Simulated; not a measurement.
# Hg4In4, r2SCAN: a self-consistent calculation at fixed positions

Program: an electronic-structure code (development build), plane waves with its own PAW datasets. The cell is a slab in vacuum. It was generated, and needn't be a real material.

## Input

Lengths are in Å, energies in eV and positions fractional. Keys for the starting density, mixing and convergence are left out.

```yaml
crystal:
  lattice:
    - [3.626425, 0.0, 0.0]
    - [-1.879957, 4.590503, 0.0]
    - [0.0, 0.0, 20.051545]
  atoms:
    - { symbol: Hg, position: [0.135346, 0.954659, 0.036334] }
    - { symbol: Hg, position: [0.495285, 0.793079, 0.196388] }
    - { symbol: Hg, position: [0.905862, 0.616982, 0.345542] }
    - { symbol: Hg, position: [0.337409, 0.480641, 0.497985] }
    - { symbol: In, position: [0.766361, 0.354508, 0.110885] }
    - { symbol: In, position: [0.225298, 0.209747, 0.267656] }
    - { symbol: In, position: [0.609336, 0.049764, 0.423697] }
    - { symbol: In, position: [0.036097, 0.882716, 0.569471] }
kpoints:
  mp_grid: { grid: [5, 4, 1], shift: [0.0, 0.5, 0.0] }
magnetization:
  spin_polarized: false
scf:
  occupations: { method: fermi_dirac }
  lower_state_search: "off"
hamiltonian:
  pseudopotentials: { kind: paw }
  xc: r2scan
basis:
  ecutwfc: 500
```

## Result

- Free energy: -77757.6224 eV per cell, -9719.7028 eV per atom (its zero depends on the PAW datasets)
- Energy extrapolated to zero smearing: -77757.5563 eV per cell
- Valence electrons: 132
- k-points at the start of the run: 10
- Spin: not polarised

Electrons near each atom are the smooth valence density's integral over a sphere (radii in Å: Hg 1.40, In 1.40). The spheres may overlap, only waves up to 11 Å⁻¹ are summed, and the values aren't ionic charges.

| Atom | Electrons |
|---|---|
| Hg 1 | 18.54 |
| Hg 2 | 18.60 |
| Hg 3 | 18.60 |
| Hg 4 | 18.62 |
| In 5 | 11.35 |
| In 6 | 11.37 |
| In 7 | 11.37 |
| In 8 | 11.32 |

Long-wave Fourier components of the smooth valence density, as its integral over the cell times exp(-iG·r), in electrons:

| h k l | d, Å | Re | Im |
|---|---|---|---|
| 0 0 1 | 20.052 | -19.7 | -61.1 |
| 0 0 2 | 10.026 | 19.5 | -10.7 |
| 0 0 3 | 6.684 | -8.12 | -6.02 |
| 0 0 4 | 5.013 | 12.5 | -15.9 |
| 0 1 0 | 4.590 | 5.07 | 15.0 |
| 0 1 1 | 4.475 | 24.7 | -0.23 |
| 0 1 -1 | 4.475 | 13.4 | -5.51 |
| 0 1 2 | 4.174 | 8.75 | -15.3 |
| 0 1 -2 | 4.174 | 1.75 | 8.65 |
| 0 0 5 | 4.010 | 2.68 | -1.49 |
| 0 1 3 | 3.784 | 2.90 | 3.08 |
| 0 1 -3 | 3.784 | 21.4 | 1.06 |
| 1 -1 0 | 3.389 | 5.14 | -10.8 |
| 0 1 4 | 3.385 | 4.30 | -2.81 |

This state isn't known to be the ground state.
